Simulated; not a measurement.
# PrCo2B2, a composed functional: a self-consistent calculation at fixed positions

Program: an electronic-structure code (development build), plane waves with its own PAW datasets. The cell is strained, with displaced atoms. It was generated, and needn't be a real material.

## Input

Lengths are in Å, energies in eV and positions fractional. Keys for the starting density, mixing and convergence are left out.

```yaml
crystal:
  lattice:
    - [-0.093676, 3.681032, 0.056942]
    - [3.614829, -0.093676, 0.083793]
    - [1.644719, 1.714947, -5.014623]
  atoms:
    - { symbol: Pr, position: [0.990459, 0.991321, 0.009246] }
    - { symbol: Co, position: [0.745325, 0.237062, 0.500143] }
    - { symbol: Co, position: [0.220447, 0.737657, 0.526597] }
    - { symbol: B, position: [0.350401, 0.391818, 0.249819] }
    - { symbol: B, position: [0.621967, 0.613456, 0.728464] }
kpoints:
  mp_grid: { grid: [5, 5, 4], shift: [0.5, 0.5, 0.0] }
magnetization:
  spin_polarized: false
scf:
  occupations: { method: fermi_dirac }
  lower_state_search: standard
hamiltonian:
  pseudopotentials: { kind: paw }
  xc: { exchange: r2scan, correlation: pbesol }
basis:
  ecutwfc: 500
```

## Result

- Free energy: -17544.3583 eV per cell, -3508.8717 eV per atom (its zero depends on the PAW datasets)
- Energy extrapolated to zero smearing: -17544.2116 eV per cell
- Valence electrons: 53
- k-points at the start of the run: 51
- Spin: not polarised

Electrons near each atom are the smooth valence density's integral over a sphere (radii in Å: Pr 1.40, Co 1.39, B 1.15). The spheres may overlap, only waves up to 11 Å⁻¹ are summed, and the values aren't ionic charges.

| Atom | Electrons |
|---|---|
| Pr 1 | 10.43 |
| Co 2 | 16.99 |
| Co 3 | 17.00 |
| B 4 | 2.64 |
| B 5 | 2.77 |

Long-wave Fourier components of the smooth valence density, as its integral over the cell times exp(-iG·r), in electrons:

| h k l | d, Å | Re | Im |
|---|---|---|---|
| 0 0 1 | 5.079 | -21.2 | 1.98 |
| 1 0 0 | 3.493 | 6.64 | 0.42 |
| 0 1 0 | 3.452 | 4.10 | 0.41 |
| 1 0 1 | 3.421 | 4.41 | -0.36 |
| 0 1 1 | 3.351 | 2.26 | -0.11 |
| 1 -1 0 | 2.645 | -16.8 | -0.40 |
| 0 0 2 | 2.539 | 24.3 | -4.58 |
| 1 0 -1 | 2.532 | 2.10 | -0.20 |
| 0 1 -1 | 2.529 | 7.34 | 0.65 |
| 1 1 1 | 2.510 | -16.6 | -1.83 |
| 1 0 2 | 2.451 | 3.25 | 0.21 |
| 0 1 2 | 2.413 | 8.92 | -0.37 |
| 1 -1 1 | 2.357 | 25.5 | -1.37 |
| 1 -1 -1 | 2.336 | 24.4 | 2.59 |

This state isn't known to be the ground state.
